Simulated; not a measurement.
# Mg2W2O7, BLYP: a self-consistent calculation at fixed positions

Program: an electronic-structure code (development build), plane waves with its own PAW datasets. The cell is a crystal's, with a point defect. It was generated, and needn't be a real material.

## Input

Lengths are in Å, energies in eV and positions fractional. Keys for the starting density, mixing and convergence are left out.

```yaml
crystal:
  lattice:
    - [4.824868, -0.062534, -0.010472]
    - [-0.075699, 5.613798, -0.190774]
    - [-0.093357, -0.164634, 5.006581]
  atoms:
    - { symbol: Mg, position: [0.4886, 0.671804, 0.252171] }
    - { symbol: Mg, position: [0.501214, 0.342154, 0.762702] }
    - { symbol: W, position: [0.999851, 0.197035, 0.242522] }
    - { symbol: W, position: [0.000199, 0.825115, 0.762083] }
    - { symbol: O, position: [0.217685, 0.113478, 0.931307] }
    - { symbol: O, position: [0.783, 0.115129, 0.566212] }
    - { symbol: O, position: [0.784407, 0.896057, 0.069609] }
    - { symbol: O, position: [0.224956, 0.894486, 0.438792] }
    - { symbol: O, position: [0.266555, 0.381388, 0.403673] }
    - { symbol: O, position: [0.736294, 0.38648, 0.111623] }
    - { symbol: O, position: [0.74349, 0.618841, 0.598265] }
kpoints:
  mp_grid: { grid: [4, 3, 4], shift: [0.0, 0.0, 0.5] }
magnetization:
  spin_polarized: false
scf:
  occupations: { method: fermi_dirac, width: 0.0463 }
  lower_state_search: "off"
hamiltonian:
  pseudopotentials: { kind: paw }
  xc: blyp
basis:
  ecutwfc: 420
```

## Result

- Free energy: -28663.7697 eV per cell, -2605.7972 eV per atom (its zero depends on the PAW datasets)
- Energy extrapolated to zero smearing: -28663.7648 eV per cell
- Valence electrons: 90
- k-points at the start of the run: 24
- Spin: not polarised

Electrons near each atom are the smooth valence density's integral over a sphere (radii in Å: Mg 1.40, W 1.40, O 0.95). The spheres may overlap, only waves up to 11 Å⁻¹ are summed, and the values aren't ionic charges.

| Atom | Electrons |
|---|---|
| Mg 1 | 9.34 |
| Mg 2 | 9.33 |
| W 3 | 13.34 |
| W 4 | 12.89 |
| O 5 | 5.81 |
| O 6 | 5.70 |
| O 7 | 5.79 |
| O 8 | 5.71 |
| O 9 | 5.83 |
| O 10 | 5.80 |
| O 11 | 5.78 |

Long-wave Fourier components of the smooth valence density, as its integral over the cell times exp(-iG·r), in electrons:

| h k l | d, Å | Re | Im |
|---|---|---|---|
| 0 1 0 | 5.603 | 4.63 | -4.25 |
| 0 0 1 | 4.998 | -3.13 | -3.27 |
| 1 0 0 | 4.822 | 6.86 | 4.73 |
| 0 1 -1 | 3.861 | 7.11 | -5.82 |
| 1 -1 0 | 3.706 | 21.0 | -3.07 |
| 0 1 1 | 3.611 | -0.28 | -0.01 |
| 1 1 0 | 3.606 | 15.4 | -3.98 |
| 1 0 -1 | 3.509 | 3.74 | 3.16 |
| 1 0 1 | 3.433 | -1.71 | 4.24 |
| 1 -1 1 | 3.017 | 29.5 | 0.24 |
| 1 1 -1 | 3.011 | 19.5 | -0.28 |
| 1 -1 -1 | 2.939 | -21.9 | -6.43 |
| 1 1 1 | 2.845 | -23.1 | -2.28 |
| 0 2 0 | 2.801 | -11.2 | 5.85 |

This state isn't known to be the ground state.
